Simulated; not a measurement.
# Se4CrNb2NdN, a composed functional: a self-consistent calculation at fixed positions

Program: an electronic-structure code (development build), plane waves with its own PAW datasets. The cell is a stack of two films. It was generated, and needn't be a real material.

## Input

Lengths are in Å, energies in eV and positions fractional. Keys for the starting density, mixing and convergence are left out.

```yaml
crystal:
  lattice:
    - [5.788349, -0.014809, 0.005507]
    - [-0.009228, 3.580798, -0.017962]
    - [0.008419, -0.044065, 8.818151]
  atoms:
    - { symbol: Se, position: [0.086605, 0.783945, 0.28252] }
    - { symbol: Se, position: [0.930189, 0.249848, 0.618541] }
    - { symbol: Cr, position: [0.223061, 0.259461, 0.06816], spin: 3.0 }
    - { symbol: Se, position: [0.395967, 0.781552, 0.666841] }
    - { symbol: Se, position: [0.547189, 0.232071, 0.240259] }
    - { symbol: Nb, position: [0.32294, 0.215024, 0.480341], spin: 1.0 }
    - { symbol: Nb, position: [0.6964, 0.766071, 0.447844], spin: 1.0 }
    - { symbol: Nd, position: [0.838893, 0.086165, 0.877687], spin: 3.0 }
    - { symbol: "N", position: [0.29238, 0.108961, 0.862421] }
kpoints:
  mp_grid: { grid: [3, 5, 2], shift: [0.5, 0.5, 0.0] }
magnetization:
  spin_polarized: true
scf:
  occupations: { method: fermi_dirac, width: 0.0367 }
hamiltonian:
  pseudopotentials: { kind: paw }
  xc:
    exchange: { pbe: { weight: 1.0, kappa: 1.145, mu: 0.2723 } }
    correlation: pbe
basis:
  ecutwfc: 420
```

## Result

- Free energy: -42370.5459 eV per cell, -4707.8384 eV per atom (its zero depends on the PAW datasets)
- Energy extrapolated to zero smearing: -42370.5351 eV per cell
- Valence electrons: 123
- k-points at the start of the run: 16
- Spin: collinear
- Total spin moment of the cell: about 7.2 μB

Electrons near each atom are the smooth valence density's integral over a sphere (radii in Å: Se 1.40, Cr 1.40, Nb 1.40, Nd 1.40, N 1.02). The spheres may overlap, only waves up to 11 Å⁻¹ are summed, and the values aren't ionic charges. The spin moments are the program's own, from other spheres that don't overlap.

| Atom | Electrons | Spin moment, μB |
|---|---|---|
| Se 1 | 15.14 | -0.04 |
| Se 2 | 15.46 | -0.01 |
| Cr 3 | 13.35 | 2.43 |
| Se 4 | 15.40 | -0.01 |
| Se 5 | 15.32 | -0.01 |
| Nb 6 | 11.72 | 0.07 |
| Nb 7 | 11.44 | 0.07 |
| Nd 8 | 11.76 | 3.32 |
| N 9 | 4.65 | -0.29 |

Long-wave Fourier components of the smooth valence density, as its integral over the cell times exp(-iG·r), in electrons:

| h k l | d, Å | Re | Im |
|---|---|---|---|
| 0 0 1 | 8.818 | -19.9 | -4.99 |
| 1 0 0 | 5.788 | -1.39 | -12.6 |
| 1 0 1 | 4.843 | 0.33 | -1.45 |
| 1 0 -1 | 4.835 | 10.8 | -9.97 |
| 0 0 2 | 4.409 | -7.20 | -7.83 |
| 0 1 0 | 3.581 | 18.2 | -17.4 |
| 1 0 2 | 3.510 | -8.36 | 1.54 |
| 1 0 -2 | 3.504 | 15.0 | -2.96 |
| 0 1 -1 | 3.329 | 2.43 | -18.0 |
| 0 1 1 | 3.306 | 1.53 | -8.61 |
| 1 -1 0 | 3.052 | 1.48 | 1.12 |
| 1 1 0 | 3.038 | -0.49 | -1.08 |
| 0 0 3 | 2.939 | 7.06 | 17.8 |
| 2 0 0 | 2.894 | 0.23 | 8.61 |

This state isn't known to be the ground state. An open f shell has many self-consistent states, and a run often ends in a higher one.
